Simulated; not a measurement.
# O2Bi2F2Ca2, a composed functional: a self-consistent calculation at fixed positions

Program: an electronic-structure code (development build), plane waves with its own PAW datasets. The cell is strained, with displaced atoms. It was generated, and needn't be a real material.

## Input

Lengths are in Å, energies in eV and positions fractional. Keys for the starting density, mixing and convergence are left out.

```yaml
crystal:
  lattice:
    - [2.671375, 2.659536, 0.000664]
    - [2.661285, -2.649446, 0.036513]
    - [-0.09426, 0.090894, -13.303891]
  atoms:
    - { symbol: O, position: [0.281389, 0.237035, 0.000398] }
    - { symbol: O, position: [0.768906, 0.714032, 0.999562] }
    - { symbol: Bi, position: [0.237078, 0.756198, 0.894538] }
    - { symbol: Bi, position: [0.784172, 0.274903, 0.092208] }
    - { symbol: F, position: [0.227284, 0.257323, 0.504252] }
    - { symbol: F, position: [0.728853, 0.738033, 0.482609] }
    - { symbol: Ca, position: [0.266506, 0.788299, 0.589396] }
    - { symbol: Ca, position: [0.77091, 0.242291, 0.395705] }
kpoints:
  mp_grid: { grid: [5, 5, 2], shift: [0.5, 0.5, 0.5] }
magnetization:
  spin_polarized: false
scf:
  occupations: { method: gaussian, width: 0.2847 }
  lower_state_search: "off"
hamiltonian:
  pseudopotentials: { kind: paw }
  xc:
    exchange: { pbe: { weight: 1.0, kappa: 0.855, mu: 0.2161 } }
    correlation: pbesol
basis:
  ecutwfc: 420
```

## Result

- Free energy: -31216.9404 eV per cell, -3902.1175 eV per atom (its zero depends on the PAW datasets)
- Energy extrapolated to zero smearing: -31216.9034 eV per cell
- Valence electrons: 76
- k-points at the start of the run: 25
- Spin: not polarised

Electrons near each atom are the smooth valence density's integral over a sphere (radii in Å: O 0.95, Bi 1.40, F 0.96, Ca 1.40). The spheres may overlap, only waves up to 11 Å⁻¹ are summed, and the values aren't ionic charges.

| Atom | Electrons |
|---|---|
| O 1 | 5.67 |
| O 2 | 5.70 |
| Bi 3 | 12.68 |
| Bi 4 | 12.83 |
| F 5 | 6.77 |
| F 6 | 6.76 |
| Ca 7 | 8.54 |
| Ca 8 | 8.52 |

Long-wave Fourier components of the smooth valence density, as its integral over the cell times exp(-iG·r), in electrons:

| h k l | d, Å | Re | Im |
|---|---|---|---|
| 0 0 1 | 13.302 | 5.80 | -0.33 |
| 0 0 2 | 6.651 | 38.4 | 2.36 |
| 0 0 3 | 4.434 | -4.28 | -1.78 |
| 1 0 0 | 3.769 | 2.67 | -0.14 |
| 0 1 0 | 3.755 | -0.68 | -0.20 |
| 0 1 -1 | 3.632 | 14.7 | -2.29 |
| 1 0 -1 | 3.627 | -16.9 | 2.11 |
| 1 0 1 | 3.626 | 20.3 | -0.63 |
| 0 1 1 | 3.595 | -19.4 | 1.04 |
| 0 0 4 | 3.325 | -1.95 | -2.16 |
| 0 1 -2 | 3.297 | 5.61 | -0.96 |
| 1 0 -2 | 3.280 | -2.80 | 0.06 |
| 1 0 2 | 3.279 | 3.84 | 0.24 |
| 0 1 2 | 3.243 | -7.67 | -0.15 |

This state isn't known to be the ground state.
